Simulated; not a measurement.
# HoClO4Bi2, a composed functional: a self-consistent calculation at fixed positions

Program: an electronic-structure code (development build), plane waves with its own PAW datasets. The cell is strained, with displaced atoms. It was generated, and needn't be a real material.

## Input

Lengths are in Å, energies in eV and positions fractional. Keys for the starting density, mixing and convergence are left out.

```yaml
crystal:
  lattice:
    - [3.750113, -0.0823, 0.134998]
    - [-0.0823, 3.938742, 0.094693]
    - [0.311603, 0.218571, 8.792845]
  atoms:
    - { symbol: Ho, position: [0.037316, 0.022431, 0.007906] }
    - { symbol: Cl, position: [0.03684, 0.974546, 0.494619] }
    - { symbol: O, position: [0.507227, 0.04275, 0.84828] }
    - { symbol: O, position: [0.003642, 0.47124, 0.8525] }
    - { symbol: O, position: [0.520406, 0.007954, 0.14673] }
    - { symbol: O, position: [0.97733, 0.480956, 0.159092] }
    - { symbol: Bi, position: [0.516103, 0.50628, 0.713363] }
    - { symbol: Bi, position: [0.518978, 0.526414, 0.287576] }
kpoints:
  mp_grid: { grid: [5, 5, 2], shift: [0.0, 0.0, 0.0] }
magnetization:
  spin_polarized: false
scf:
  occupations: { method: fermi_dirac, width: 0.0681 }
  lower_state_search: "off"
hamiltonian:
  pseudopotentials: { kind: paw }
  xc: { exchange: { rpbe: 0.9, rpw86: 0.1 }, correlation: pbe }
basis:
  ecutwfc: 420
```

## Result

- Free energy: -39538.1169 eV per cell, -4942.2646 eV per atom (its zero depends on the PAW datasets)
- Energy extrapolated to zero smearing: -39537.9462 eV per cell
- Valence electrons: 82
- k-points at the start of the run: 26
- Spin: not polarised

Electrons near each atom are the smooth valence density's integral over a sphere (radii in Å: Ho 1.40, Cl 1.28, O 0.95, Bi 1.40). The spheres may overlap, only waves up to 11 Å⁻¹ are summed, and the values aren't ionic charges.

| Atom | Electrons |
|---|---|
| Ho 1 | 19.15 |
| Cl 2 | 6.23 |
| O 3 | 5.71 |
| O 4 | 5.70 |
| O 5 | 5.71 |
| O 6 | 5.75 |
| Bi 7 | 12.75 |
| Bi 8 | 12.82 |

Long-wave Fourier components of the smooth valence density, as the integral over the cell of the density times exp(-iG·r), in electrons:

| h k l | d, Å | Re | Im |
|---|---|---|---|
| 0 0 1 | 8.768 | 20.4 | -1.30 |
| 0 0 2 | 4.384 | -4.20 | -1.00 |
| 0 1 0 | 3.932 | 0.75 | -2.59 |
| 1 0 0 | 3.740 | 0.56 | -1.09 |
| 0 1 1 | 3.659 | 17.4 | -5.93 |
| 1 0 1 | 3.534 | 15.4 | -3.29 |
| 0 1 -1 | 3.521 | 12.9 | -4.20 |
| 1 0 -1 | 3.353 | 13.2 | -0.92 |
| 0 1 2 | 3.005 | 31.8 | -3.40 |
| 1 0 2 | 2.954 | 30.4 | -6.66 |
| 0 0 3 | 2.922 | 2.63 | -1.88 |
| 0 1 -2 | 2.855 | 29.2 | -0.24 |
| 1 -1 0 | 2.774 | 13.0 | -2.32 |
| 1 0 -2 | 2.748 | 26.8 | -4.65 |

This state isn't known to be the ground state. Spin polarisation was switched off, and a magnetic state may lie much lower.
